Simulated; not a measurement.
# CdCl2, PBE: a self-consistent calculation at fixed positions

Program: an electronic-structure code (development build), plane waves with its own PAW datasets. The cell is disordered. It was generated, and needn't be a real material.

## Input

Lengths are in Å, energies in eV and positions fractional. Keys for the starting density, mixing and convergence are left out.

```yaml
crystal:
  lattice:
    - [3.751396, 0.509495, 1.027656]
    - [-0.540998, 5.144309, -0.756154]
    - [-0.490588, -0.587421, 3.773484]
  atoms:
    - { symbol: Cd, position: [0.076788, 0.654245, 0.781162] }
    - { symbol: Cl, position: [0.760354, 0.212136, 0.975024] }
    - { symbol: Cl, position: [0.526671, 0.912593, 0.367602] }
kpoints:
  mp_grid: { grid: [5, 4, 5], shift: [0.5, 0.0, 0.0] }
magnetization:
  spin_polarized: false
scf:
  occupations: { method: fermi_dirac, width: 0.0745 }
  lower_state_search: "off"
hamiltonian:
  pseudopotentials: { kind: paw }
  xc: pbe
basis:
  ecutwfc: 420
```

## Result

- Free energy: -10414.3291 eV per cell, -3471.4430 eV per atom (its zero depends on the PAW datasets)
- Energy extrapolated to zero smearing: -10414.3272 eV per cell
- Valence electrons: 34
- k-points at the start of the run: 51
- Spin: not polarised

Electrons near each atom are the smooth valence density's integral over a sphere (radii in Å: Cd 1.40, Cl 1.28). The spheres may overlap, only waves up to 11 Å⁻¹ are summed, and the values aren't ionic charges.

| Atom | Electrons |
|---|---|
| Cd 1 | 18.36 |
| Cl 2 | 6.14 |
| Cl 3 | 6.13 |

Long-wave Fourier components of the smooth valence density, as its integral over the cell times exp(-iG·r), in electrons:

| h k l | d, Å | Re | Im |
|---|---|---|---|
| 0 1 0 | 5.019 | -3.59 | 11.4 |
| 1 0 0 | 3.896 | 9.39 | -1.74 |
| 0 0 1 | 3.672 | 4.36 | 12.1 |
| 0 1 -1 | 3.460 | 6.44 | 7.35 |
| 1 1 0 | 3.114 | -1.35 | 12.7 |
| 1 -1 0 | 3.042 | -18.0 | -2.94 |
| 1 0 1 | 2.844 | 10.4 | 15.3 |
| 1 -1 1 | 2.717 | 3.60 | -11.3 |
| 0 1 1 | 2.634 | -10.7 | -10.2 |
| 1 0 -1 | 2.528 | -1.36 | -11.0 |
| 0 2 0 | 2.510 | -5.48 | -9.81 |
| 1 1 -1 | 2.474 | 15.8 | 2.56 |
| 0 2 -1 | 2.409 | -15.7 | 0.55 |
| 1 1 1 | 2.287 | -8.18 | 3.42 |

This state isn't known to be the ground state.
